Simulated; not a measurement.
# Na4O8CoRuGe2, a composed functional: a self-consistent calculation at fixed positions

Program: an electronic-structure code (development build), plane waves with its own PAW datasets. The cell is a crystal's, with a point defect. It was generated, and needn't be a real material.

## Input

Lengths are in Å, energies in eV and positions fractional. Keys for the starting density, mixing and convergence are left out.

```yaml
crystal:
  lattice:
    - [5.317103, 0.090541, -0.062617]
    - [0.120963, 7.134673, 0.057479]
    - [-0.065886, 0.044882, 5.689392]
  atoms:
    - { symbol: Na, position: [0.492624, 0.261658, 0.315993] }
    - { symbol: Na, position: [0.955488, 0.754696, 0.672965] }
    - { symbol: O, position: [0.992118, 0.219203, 0.353109] }
    - { symbol: O, position: [0.4174, 0.709963, 0.631096] }
    - { symbol: O, position: [0.41842, 0.55116, 0.184722] }
    - { symbol: O, position: [0.936105, 0.034235, 0.855612] }
    - { symbol: O, position: [0.363985, 0.941444, 0.207664] }
    - { symbol: O, position: [0.884325, 0.454115, 0.82351] }
    - { symbol: Na, position: [0.998312, 0.480317, 0.1725] }
    - { symbol: Na, position: [0.519886, 0.002013, 0.835741] }
    - { symbol: Co, position: [0.017895, 0.97692, 0.1624] }
    - { symbol: Ru, position: [0.485057, 0.497547, 0.789627] }
    - { symbol: O, position: [0.816403, 0.813185, 0.30909] }
    - { symbol: O, position: [0.307123, 0.302936, 0.744504] }
    - { symbol: Ge, position: [0.95911, 0.258877, 0.72886] }
    - { symbol: Ge, position: [0.552271, 0.70957, 0.290506] }
kpoints:
  mp_grid: { grid: [4, 3, 3], shift: [0.5, 0.5, 0.0] }
magnetization:
  spin_polarized: false
scf:
  occupations: { method: fermi_dirac }
  lower_state_search: "off"
hamiltonian:
  pseudopotentials: { kind: paw }
  xc:
    exchange: { pbe: { weight: 1.0, kappa: 0.687, mu: 0.1166 } }
    correlation: lyp
basis:
  ecutwfc: 420
```

## Result

- Free energy: -29736.0435 eV per cell, -1858.5027 eV per atom (its zero depends on the PAW datasets)
- Energy extrapolated to zero smearing: -29735.8139 eV per cell
- Valence electrons: 145
- k-points at the start of the run: 18
- Spin: not polarised

Electrons near each atom are the smooth valence density's integral over a sphere (radii in Å: Na 1.40, O 0.95, Co 1.39, Ru 1.40, Ge 1.40). The spheres may overlap, only waves up to 11 Å⁻¹ are summed, and the values aren't ionic charges.

| Atom | Electrons |
|---|---|
| Na 1 | 8.35 |
| Na 2 | 8.46 |
| O 3 | 5.52 |
| O 4 | 5.72 |
| O 5 | 5.99 |
| O 6 | 5.75 |
| O 7 | 5.64 |
| O 8 | 5.94 |
| Na 9 | 8.64 |
| Na 10 | 8.42 |
| Co 11 | 17.43 |
| Ru 12 | 16.08 |
| O 13 | 5.88 |
| O 14 | 5.83 |
| Ge 15 | 15.02 |
| Ge 16 | 15.83 |

Long-wave Fourier components of the smooth valence density, as its integral over the cell times exp(-iG·r), in electrons:

| h k l | d, Å | Re | Im |
|---|---|---|---|
| 0 1 0 | 7.131 | -2.76 | 1.31 |
| 0 0 1 | 5.688 | 7.72 | -1.39 |
| 1 0 0 | 5.314 | 3.68 | 3.10 |
| 0 1 1 | 4.483 | 22.2 | -17.6 |
| 0 1 -1 | 4.411 | -11.0 | 11.1 |
| 1 1 0 | 4.332 | 14.6 | -14.8 |
| 1 -1 0 | 4.193 | 25.0 | 16.5 |
| 1 0 -1 | 3.930 | 8.17 | -2.91 |
| 1 0 1 | 3.838 | 4.14 | -1.09 |
| 0 2 0 | 3.565 | 4.61 | 6.74 |
| 1 1 -1 | 3.462 | 8.53 | 0.27 |
| 1 1 1 | 3.431 | 1.41 | 0.06 |
| 1 -1 -1 | 3.422 | 3.40 | 6.18 |
| 1 -1 1 | 3.330 | -5.00 | -11.2 |

This state isn't known to be the ground state.
